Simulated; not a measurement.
# O5PtNa2H6, PBE: a self-consistent calculation at fixed positions

Program: an electronic-structure code (development build), plane waves with its own PAW datasets. The cell is a crystal's, with a point defect. It was generated, and needn't be a real material.

## Input

Lengths are in Å, energies in eV and positions fractional. Keys for the starting density, mixing and convergence are left out.

```yaml
crystal:
  lattice:
    - [3.186199, 5.259163, -0.081678]
    - [-2.83555, 5.056715, -0.078146]
    - [-0.00288, -0.075247, 4.799948]
  atoms:
    - { symbol: O, position: [0.301741, 0.723732, 0.265165] }
    - { symbol: O, position: [0.726247, 0.962904, 0.267496] }
    - { symbol: O, position: [0.700307, 0.286921, 0.730158] }
    - { symbol: O, position: [0.023787, 0.721154, 0.760859] }
    - { symbol: O, position: [0.248653, 0.036213, 0.752161] }
    - { symbol: Pt, position: [0.993377, 0.022388, 0.992302] }
    - { symbol: Na, position: [0.343095, 0.323198, 0.004364] }
    - { symbol: Na, position: [0.643983, 0.685313, 0.993549] }
    - { symbol: H, position: [0.324177, 0.791024, 0.416537] }
    - { symbol: H, position: [0.865812, 0.342705, 0.407189] }
    - { symbol: H, position: [0.789006, 0.87422, 0.399491] }
    - { symbol: H, position: [0.68, 0.174392, 0.598063] }
    - { symbol: H, position: [0.145495, 0.654756, 0.587239] }
    - { symbol: H, position: [0.2203, 0.12569, 0.594313] }
kpoints:
  mp_grid: { grid: [4, 4, 4], shift: [0.5, 0.0, 0.5] }
magnetization:
  spin_polarized: false
scf:
  occupations: { method: fermi_dirac }
  lower_state_search: "off"
hamiltonian:
  pseudopotentials: { kind: paw }
  xc: pbe
basis:
  ecutwfc: 420
```

## Result

- Free energy: -18424.3273 eV per cell, -1316.0234 eV per atom (its zero depends on the PAW datasets)
- Energy extrapolated to zero smearing: -18424.3260 eV per cell
- Valence electrons: 72
- k-points at the start of the run: 32
- Spin: not polarised

Electrons near each atom are the smooth valence density's integral over a sphere (radii in Å: O 0.95, Pt 1.40, Na 1.40, H 0.66). The spheres may overlap, only waves up to 11 Å⁻¹ are summed, and the values aren't ionic charges.

| Atom | Electrons |
|---|---|
| O 1 | 5.88 |
| O 2 | 5.96 |
| O 3 | 5.78 |
| O 4 | 5.76 |
| O 5 | 5.91 |
| Pt 6 | 16.91 |
| Na 7 | 8.29 |
| Na 8 | 8.31 |
| H 9 | 1.41 |
| H 10 | 0.48 |
| H 11 | 1.67 |
| H 12 | 1.12 |
| H 13 | 0.84 |
| H 14 | 1.27 |

Long-wave Fourier components of the smooth valence density, as its integral over the cell times exp(-iG·r), in electrons:

| h k l | d, Å | Re | Im |
|---|---|---|---|
| 1 0 0 | 5.351 | 7.68 | -0.49 |
| 1 1 0 | 5.147 | 15.2 | 3.20 |
| 0 1 0 | 5.045 | 16.2 | 3.61 |
| 0 0 1 | 4.798 | 24.8 | 5.98 |
| 1 0 -1 | 3.601 | 2.60 | -6.80 |
| 1 1 -1 | 3.566 | 0.59 | -2.55 |
| 1 0 1 | 3.545 | 5.64 | 5.40 |
| 0 1 -1 | 3.504 | -1.84 | -0.68 |
| 1 1 1 | 3.457 | 6.66 | -0.45 |
| 0 1 1 | 3.450 | 12.2 | -1.82 |
| 2 1 0 | 3.071 | 11.5 | 3.17 |
| 1 -1 0 | 3.006 | 14.3 | -1.22 |
| 1 2 0 | 2.897 | 12.4 | -3.67 |
| 2 0 0 | 2.675 | -6.78 | -1.72 |

This state isn't known to be the ground state.
